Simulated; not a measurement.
# La2Si4Al2, PBE: a self-consistent calculation at fixed positions

Program: an electronic-structure code (development build), plane waves with its own PAW datasets. The cell matches entry 7222181 of the Crystallography Open Database, at 0.995 times its volume per atom.

## Input

Lengths are in Å, energies in eV and positions fractional. Keys for the starting density, mixing and convergence are left out.

```yaml
crystal:
  lattice:
    - [2.094515, 3.627804, 0.0]
    - [-2.094515, 3.627804, 0.0]
    - [0.0, 0.0, 11.418003]
  atoms:
    - { symbol: La, position: [0.0, 0.0, 0.1867] }
    - { symbol: La, position: [0.0, 0.0, 0.8133] }
    - { symbol: Si, position: [0.3333, 0.3334, 0.9935] }
    - { symbol: Si, position: [0.6667, 0.6666, 0.0065] }
    - { symbol: Si, position: [0.3333, 0.3334, 0.3593] }
    - { symbol: Si, position: [0.6667, 0.6666, 0.6407] }
    - { symbol: Al, position: [0.3333, 0.3334, 0.583] }
    - { symbol: Al, position: [0.6667, 0.6666, 0.417] }
kpoints:
  mp_grid: { grid: [5, 5, 2], shift: [0.0, 0.0, 0.0] }
magnetization:
  spin_polarized: false
scf:
  occupations: { method: fermi_dirac }
  lower_state_search: "off"
hamiltonian:
  pseudopotentials: { kind: paw }
  xc: pbe
basis:
  ecutwfc: 420
```

## Result

- Free energy: -16122.5835 eV per cell, -2015.3229 eV per atom (its zero depends on the PAW datasets)
- Energy extrapolated to zero smearing: -16122.5190 eV per cell
- Valence electrons: 44
- k-points at the start of the run: 18
- Spin: not polarised

Electrons near each atom are the smooth valence density's integral over a sphere (radii in Å: La 1.40, Si 1.40, Al 1.40). The spheres may overlap, only waves up to 11 Å⁻¹ are summed, and the values aren't ionic charges.

| Atom | Electrons |
|---|---|
| La 1 | 8.25 |
| La 2 | 8.25 |
| Si 3 | 3.47 |
| Si 4 | 3.47 |
| Si 5 | 3.50 |
| Si 6 | 3.50 |
| Al 7 | 2.17 |
| Al 8 | 2.17 |

Long-wave Fourier components of the smooth valence density, as its integral over the cell times exp(-iG·r), in electrons:

| h k l | d, Å | Re | Im |
|---|---|---|---|
| 0 0 1 | 11.418 | 5.87 | 0.00 |
| 0 0 2 | 5.709 | -4.75 | 0.00 |
| 0 0 3 | 3.806 | -3.60 | 0.00 |
| 0 1 0 | 3.628 | 6.21 | 0.00 |
| 1 0 0 | 3.628 | 6.21 | 0.00 |
| 1 1 0 | 3.628 | 6.21 | 0.00 |
| 0 1 1 | 3.458 | 2.72 | 0.00 |
| 0 1 -1 | 3.458 | 5.34 | 0.00 |
| 1 0 1 | 3.458 | 2.72 | 0.00 |
| 1 0 -1 | 3.458 | 5.34 | 0.00 |
| 1 1 1 | 3.458 | 5.34 | 0.00 |
| 1 1 -1 | 3.458 | 2.72 | 0.00 |
| 0 1 2 | 3.062 | -5.51 | 0.00 |
| 0 1 -2 | 3.062 | -8.31 | 0.00 |

This state isn't known to be the ground state.
